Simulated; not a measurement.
# Tl2S4In2, a composed functional: a self-consistent calculation at fixed positions

Program: an electronic-structure code (development build), plane waves with its own PAW datasets. The cell is strained, with displaced atoms. It was generated, and needn't be a real material.

## Input

Lengths are in Å, energies in eV and positions fractional. Keys for the starting density, mixing and convergence are left out.

```yaml
crystal:
  lattice:
    - [3.86219, -0.002024, 0.000792]
    - [-1.932848, 3.346322, 0.001745]
    - [0.0031, 0.009673, 15.10269]
  atoms:
    - { symbol: Tl, position: [0.325197, 0.675479, 0.506007] }
    - { symbol: S, position: [0.942412, 0.963404, 0.334162] }
    - { symbol: S, position: [0.96327, 0.96226, 0.668288] }
    - { symbol: S, position: [0.300534, 0.653834, 0.167133] }
    - { symbol: S, position: [0.321188, 0.673369, 0.831563] }
    - { symbol: Tl, position: [0.031145, 0.996284, 0.004132] }
    - { symbol: In, position: [0.70748, 0.352206, 0.255525] }
    - { symbol: In, position: [0.681056, 0.374459, 0.739209] }
kpoints:
  mp_grid: { grid: [5, 5, 2], shift: [0.0, 0.0, 0.5] }
magnetization:
  spin_polarized: false
scf:
  occupations: { method: fermi_dirac, width: 0.0119 }
  lower_state_search: "off"
hamiltonian:
  pseudopotentials: { kind: paw }
  xc: { exchange: r2scan, correlation: pbe }
basis:
  ecutwfc: 500
```

## Result

- Free energy: -37764.4849 eV per cell, -4720.5606 eV per atom (its zero depends on the PAW datasets)
- Energy extrapolated to zero smearing: -37764.4849 eV per cell
- Valence electrons: 76
- k-points at the start of the run: 25
- Spin: not polarised

Electrons near each atom are the smooth valence density's integral over a sphere (radii in Å: Tl 1.40, S 1.32, In 1.40). The spheres may overlap, only waves up to 11 Å⁻¹ are summed, and the values aren't ionic charges.

| Atom | Electrons |
|---|---|
| Tl 1 | 11.12 |
| S 2 | 5.49 |
| S 3 | 5.56 |
| S 4 | 5.43 |
| S 5 | 5.37 |
| Tl 6 | 11.11 |
| In 7 | 11.55 |
| In 8 | 11.57 |

Long-wave Fourier components of the smooth valence density, as the integral over the cell of the density times exp(-iG·r), in electrons:

| h k l | d, Å | Re | Im |
|---|---|---|---|
| 0 0 1 | 15.103 | -1.30 | 0.19 |
| 0 0 2 | 7.551 | -11.1 | -2.14 |
| 0 0 3 | 5.034 | 3.08 | 0.18 |
| 0 0 4 | 3.776 | 26.9 | -0.97 |
| 1 -1 0 | 3.346 | -2.35 | -4.06 |
| 0 1 0 | 3.345 | -3.49 | 1.67 |
| 1 0 0 | 3.343 | 2.21 | 2.90 |
| 1 -1 -1 | 3.267 | 5.97 | -6.58 |
| 0 1 1 | 3.267 | 5.68 | -4.94 |
| 1 -1 1 | 3.267 | 8.48 | -2.91 |
| 0 1 -1 | 3.265 | 8.09 | -3.21 |
| 1 0 1 | 3.265 | 7.93 | -1.02 |
| 1 0 -1 | 3.264 | 6.18 | 2.50 |
| 0 1 2 | 3.060 | 12.6 | 15.5 |

This state isn't known to be the ground state.
